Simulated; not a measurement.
# Cs6B2P4, PBE: a self-consistent calculation at fixed positions

Program: an electronic-structure code (development build), plane waves with its own PAW datasets. The cell is a slab in vacuum. It was generated, and needn't be a real material.

## Input

Lengths are in Å, energies in eV and positions fractional. Keys for the starting density, mixing and convergence are left out.

```yaml
crystal:
  lattice:
    - [6.970383, 0.0, 0.0]
    - [0.140429, 7.031473, 0.0]
    - [0.0, 0.0, 23.86485654]
  atoms:
    - { symbol: Cs, position: [0.615925, 0.952771, 0.62734013] }
    - { symbol: Cs, position: [0.782195, 0.452759, 0.43742754] }
    - { symbol: Cs, position: [0.357451, 0.469918, 0.53954859] }
    - { symbol: Cs, position: [0.765603, 0.87065, 0.33005653] }
    - { symbol: Cs, position: [0.04046, 0.942818, 0.52590743] }
    - { symbol: Cs, position: [0.285809, 0.192635, 0.34383946] }
    - { symbol: B, position: [0.998104, 0.575894, 0.6302754] }
    - { symbol: B, position: [0.401412, 0.824662, 0.43573343] }
    - { symbol: P, position: [0.854325, 0.429811, 0.59146687] }
    - { symbol: P, position: [0.148058, 0.730936, 0.66994347] }
    - { symbol: P, position: [0.551102, 0.982337, 0.4765954] }
    - { symbol: P, position: [0.246563, 0.673888, 0.39452461] }
kpoints:
  mp_grid: { grid: [3, 3, 1], shift: [0.0, 0.0, 0.0] }
magnetization:
  spin_polarized: false
scf:
  occupations: { method: fermi_dirac }
hamiltonian:
  pseudopotentials: { kind: paw }
  xc: pbe
basis:
  ecutwfc: 420
efield:
  axis: 3
  dipole_correction: true
```

## Result

- Free energy: -37361.3534 eV per cell, -3113.4461 eV per atom (its zero depends on the PAW datasets)
- Energy extrapolated to zero smearing: -37361.2249 eV per cell
- Valence electrons: 80
- k-points at the start of the run: 5
- Spin: not polarised

Electrons near each atom are the smooth valence density's integral over a sphere (radii in Å: Cs 1.40, B 1.15, P 1.39). The spheres may overlap, only waves up to 11 Å⁻¹ are summed, and the values aren't ionic charges.

| Atom | Electrons |
|---|---|
| Cs 1 | 6.68 |
| Cs 2 | 6.68 |
| Cs 3 | 6.69 |
| Cs 4 | 6.67 |
| Cs 5 | 6.69 |
| Cs 6 | 6.68 |
| B 7 | 3.11 |
| B 8 | 2.95 |
| P 9 | 4.67 |
| P 10 | 4.48 |
| P 11 | 4.58 |
| P 12 | 4.57 |

Long-wave Fourier components of the smooth valence density, as the integral over the cell of the density times exp(-iG·r), in electrons:

| h k l | d, Å | Re | Im |
|---|---|---|---|
| 0 0 1 | 23.865 | -60.7 | -4.13 |
| 0 0 2 | 11.932 | 20.0 | 2.49 |
| 0 0 3 | 7.955 | 9.32 | 2.86 |
| 0 1 0 | 7.032 | 3.51 | 10.1 |
| 1 0 0 | 6.969 | -0.55 | -0.08 |
| 0 1 1 | 6.745 | -4.12 | -10.2 |
| 0 1 -1 | 6.745 | 3.00 | -2.90 |
| 1 0 1 | 6.690 | 0.58 | 3.67 |
| 1 0 -1 | 6.690 | 1.70 | -3.41 |
| 0 1 2 | 6.058 | -1.80 | 2.05 |
| 0 1 -2 | 6.058 | -7.19 | -3.08 |
| 1 0 2 | 6.018 | 0.26 | -4.87 |
| 1 0 -2 | 6.018 | -4.15 | 4.22 |
| 0 0 4 | 5.966 | -12.4 | -5.47 |

This state isn't known to be the ground state.
